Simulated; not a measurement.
# O3Ca3B, a composed functional: a self-consistent calculation at fixed positions

Program: an electronic-structure code (development build), plane waves with its own PAW datasets. The cell is a known structure type with other elements put in, at an estimated volume. It was generated, and needn't be a real material.

## Input

Lengths are in Å, energies in eV and positions fractional. Keys for the starting density, mixing and convergence are left out.

```yaml
crystal:
  lattice:
    - [3.539533, 0.0, 0.0]
    - [0.0, 3.539533, 0.0]
    - [0.0, 0.0, 8.190766]
  atoms:
    - { symbol: O, position: [0.0, 0.0, 0.3354] }
    - { symbol: O, position: [0.0, 0.0, 0.6646] }
    - { symbol: Ca, position: [0.5, 0.5, 0.2778] }
    - { symbol: Ca, position: [0.5, 0.5, 0.7222] }
    - { symbol: O, position: [0.5, 0.5, 0.0] }
    - { symbol: Ca, position: [0.0, 0.0, 0.0] }
    - { symbol: B, position: [0.0, 0.0, 0.5] }
kpoints:
  mp_grid: { grid: [3, 3, 1], shift: [0, 0, 0] }
magnetization:
  spin_polarized: false
scf:
  occupations: { method: fermi_dirac, width: 0.0256 }
hamiltonian:
  pseudopotentials: { kind: paw }
  xc: { preset: r2scan0, exx: 0.342 }
basis:
  ecutwfc: 500
```

## Result

The hybrid ran on the mesh above. Its free energy and density were then corrected to a 5×5×3 mesh, by adding the change that an r2SCAN run showed between the two meshes.

- Free energy: -7329.6667 eV per cell, -1047.0952 eV per atom (its zero depends on the PAW datasets)
- Valence electrons: 51
- k-points at the start of the run: 3
- Spin: not polarised

Electrons near each atom are the smooth valence density's integral over a sphere (radii in Å: O 0.95, Ca 1.40, B 1.15). The spheres may overlap, only waves up to 11 Å⁻¹ are summed, and the values aren't ionic charges.

| Atom | Electrons |
|---|---|
| O 1 | 5.90 |
| O 2 | 5.90 |
| Ca 3 | 8.57 |
| Ca 4 | 8.57 |
| O 5 | 5.69 |
| Ca 6 | 8.56 |
| B 7 | 4.45 |

Long-wave Fourier components of the smooth valence density, as its integral over the cell times exp(-iG·r), in electrons:

| h k l | d, Å | Re | Im |
|---|---|---|---|
| 0 0 1 | 8.191 | 3.08 | 0.00 |
| 0 0 2 | 4.095 | -3.71 | 0.00 |
| 0 1 0 | 3.539 | -0.24 | 0.00 |
| 1 0 0 | 3.539 | -0.24 | 0.00 |
| 0 1 1 | 3.249 | -2.80 | 0.00 |
| 0 1 -1 | 3.249 | -2.80 | 0.00 |
| 1 0 1 | 3.249 | -2.80 | 0.00 |
| 1 0 -1 | 3.249 | -2.80 | 0.00 |
| 0 0 3 | 2.730 | 22.0 | 0.00 |
| 0 1 2 | 2.678 | 7.29 | 0.00 |
| 0 1 -2 | 2.678 | 7.29 | 0.00 |
| 1 0 2 | 2.678 | 7.29 | 0.00 |
| 1 0 -2 | 2.678 | 7.29 | 0.00 |
| 1 1 0 | 2.503 | 27.0 | 0.00 |

This state isn't known to be the ground state.
